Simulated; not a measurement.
# Sm5S5, a composed functional: a self-consistent calculation at fixed positions

Program: an electronic-structure code (development build), plane waves with its own PAW datasets. The cell is a known structure type with other elements put in, at an estimated volume. It was generated, and needn't be a real material.

## Input

Lengths are in Å, energies in eV and positions fractional. Keys for the starting density, mixing and convergence are left out.

```yaml
crystal:
  lattice:
    - [0.0, 5.066434, 0.0]
    - [6.10285, -2.533217, 4.266048]
    - [6.102257, 2.533217, -4.266048]
  atoms:
    - { symbol: Sm, position: [0.0, 0.0, 0.0] }
    - { symbol: Sm, position: [0.016, 0.272, 0.24] }
    - { symbol: Sm, position: [0.984, 0.728, 0.76] }
    - { symbol: Sm, position: [0.337, 0.446, 0.772] }
    - { symbol: Sm, position: [0.663, 0.554, 0.228] }
    - { symbol: S, position: [0.0, 0.5, 0.5] }
    - { symbol: S, position: [0.698, 0.853, 0.457] }
    - { symbol: S, position: [0.302, 0.147, 0.543] }
    - { symbol: S, position: [0.395, 0.777, 0.987] }
    - { symbol: S, position: [0.605, 0.223, 0.013] }
kpoints:
  mp_grid: { grid: [4, 3, 3], shift: [0.5, 0.5, 0.5] }
magnetization:
  spin_polarized: false
scf:
  occupations: { method: fermi_dirac }
  lower_state_search: "off"
hamiltonian:
  pseudopotentials: { kind: paw }
  xc:
    exchange: { pbe: { weight: 1.0, kappa: 0.845, mu: 0.2179 } }
    correlation: lda
basis:
  ecutwfc: 420
```

## Result

- Free energy: -46160.5348 eV per cell, -4616.0535 eV per atom (its zero depends on the PAW datasets)
- Energy extrapolated to zero smearing: -46159.4892 eV per cell
- Valence electrons: 110
- k-points at the start of the run: 18
- Spin: not polarised

Electrons near each atom are the smooth valence density's integral over a sphere (radii in Å: Sm 1.40, S 1.32). The spheres may overlap, only waves up to 11 Å⁻¹ are summed, and the values aren't ionic charges.

| Atom | Electrons |
|---|---|
| Sm 1 | 13.82 |
| Sm 2 | 13.76 |
| Sm 3 | 13.76 |
| Sm 4 | 13.76 |
| Sm 5 | 13.76 |
| S 6 | 5.32 |
| S 7 | 5.26 |
| S 8 | 5.26 |
| S 9 | 5.29 |
| S 10 | 5.29 |

Long-wave Fourier components of the smooth valence density, as its integral over the cell times exp(-iG·r), in electrons:

| h k l | d, Å | Re | Im |
|---|---|---|---|
| 0 1 0 | 6.993 | -13.1 | 0.00 |
| 0 0 1 | 6.993 | 14.4 | 0.00 |
| 0 1 1 | 6.103 | -5.66 | 0.00 |
| 1 0 1 | 4.679 | 23.5 | 0.00 |
| 1 -1 0 | 4.679 | 23.5 | 0.00 |
| 1 0 0 | 4.356 | 17.4 | 0.00 |
| 1 -1 1 | 4.356 | 17.4 | 0.00 |
| 0 1 -1 | 4.266 | 22.5 | 0.00 |
| 0 2 1 | 3.672 | -2.83 | 0.00 |
| 0 1 2 | 3.672 | 28.1 | 0.00 |
| 1 -2 0 | 3.546 | -14.6 | 0.00 |
| 1 1 1 | 3.546 | -14.6 | 0.00 |
| 1 0 2 | 3.546 | -1.49 | 0.00 |
| 1 -1 -1 | 3.546 | -1.49 | 0.00 |

This state isn't known to be the ground state.
